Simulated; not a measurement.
# Mo2P8, r2SCAN: a self-consistent calculation at fixed positions

Program: an electronic-structure code (development build), plane waves with its own PAW datasets. The cell is a crystal's, with a point defect. It was generated, and needn't be a real material.

## Input

Lengths are in Å, energies in eV and positions fractional. Keys for the starting density, mixing and convergence are left out.

```yaml
crystal:
  lattice:
    - [5.130823, -0.022753, -0.15724]
    - [2.589263, -5.570489, -0.060602]
    - [2.142365, 0.008834, -5.530425]
  atoms:
    - { symbol: Mo, position: [0.053778, 0.873173, 0.75372] }
    - { symbol: P, position: [0.966662, 0.130064, 0.236712] }
    - { symbol: P, position: [0.362144, 0.837248, 0.324357] }
    - { symbol: P, position: [0.828823, 0.818816, 0.173939] }
    - { symbol: P, position: [0.613401, 0.193308, 0.688119] }
    - { symbol: P, position: [0.157466, 0.188108, 0.834148] }
    - { symbol: P, position: [0.517987, 0.533081, 0.813285] }
    - { symbol: P, position: [0.927538, 0.557701, 0.694509] }
    - { symbol: Mo, position: [0.489806, 0.434013, 0.194051] }
    - { symbol: P, position: [0.031375, 0.468152, 0.316366] }
kpoints:
  mp_grid: { grid: [4, 3, 4], shift: [0.0, 0.0, 0.5] }
magnetization:
  spin_polarized: false
scf:
  occupations: { method: fermi_dirac, width: 0.1281 }
  lower_state_search: "off"
hamiltonian:
  pseudopotentials: { kind: paw }
  xc: r2scan
total_charge: 1
basis:
  ecutwfc: 500
```

## Result

- Free energy: -16017.5927 eV per cell, -1601.7593 eV per atom (its zero depends on the PAW datasets)
- Energy extrapolated to zero smearing: -16017.4255 eV per cell
- Valence electrons: 67
- k-points at the start of the run: 24
- Spin: not polarised

Electrons near each atom are the smooth valence density's integral over a sphere (radii in Å: Mo 1.40, P 1.39). The spheres may overlap, only waves up to 11 Å⁻¹ are summed, and the values aren't ionic charges.

| Atom | Electrons |
|---|---|
| Mo 1 | 13.00 |
| P 2 | 4.93 |
| P 3 | 4.92 |
| P 4 | 4.98 |
| P 5 | 4.93 |
| P 6 | 5.02 |
| P 7 | 5.46 |
| P 8 | 5.18 |
| Mo 9 | 13.14 |
| P 10 | 5.37 |

Long-wave Fourier components of the smooth valence density, as its integral over the cell times exp(-iG·r), in electrons:

| h k l | d, Å | Re | Im |
|---|---|---|---|
| 0 1 0 | 5.559 | -4.47 | 2.03 |
| 0 0 1 | 5.462 | 3.76 | 0.71 |
| 1 1 0 | 4.367 | 16.3 | 6.32 |
| 1 0 0 | 4.334 | 3.83 | -2.69 |
| 1 1 1 | 4.226 | 2.91 | 2.51 |
| 1 0 1 | 4.213 | -1.25 | 13.1 |
| 0 1 -1 | 3.909 | 3.85 | -11.9 |
| 0 1 1 | 3.883 | -7.57 | 9.04 |
| 1 1 -1 | 2.937 | 3.91 | 0.40 |
| 1 2 0 | 2.932 | -0.48 | -0.07 |
| 1 0 -1 | 2.921 | -3.77 | -10.9 |
| 1 -1 0 | 2.902 | 10.3 | -8.44 |
| 1 2 1 | 2.882 | -21.1 | 3.76 |
| 1 -1 1 | 2.870 | 14.8 | -2.72 |

This state isn't known to be the ground state.
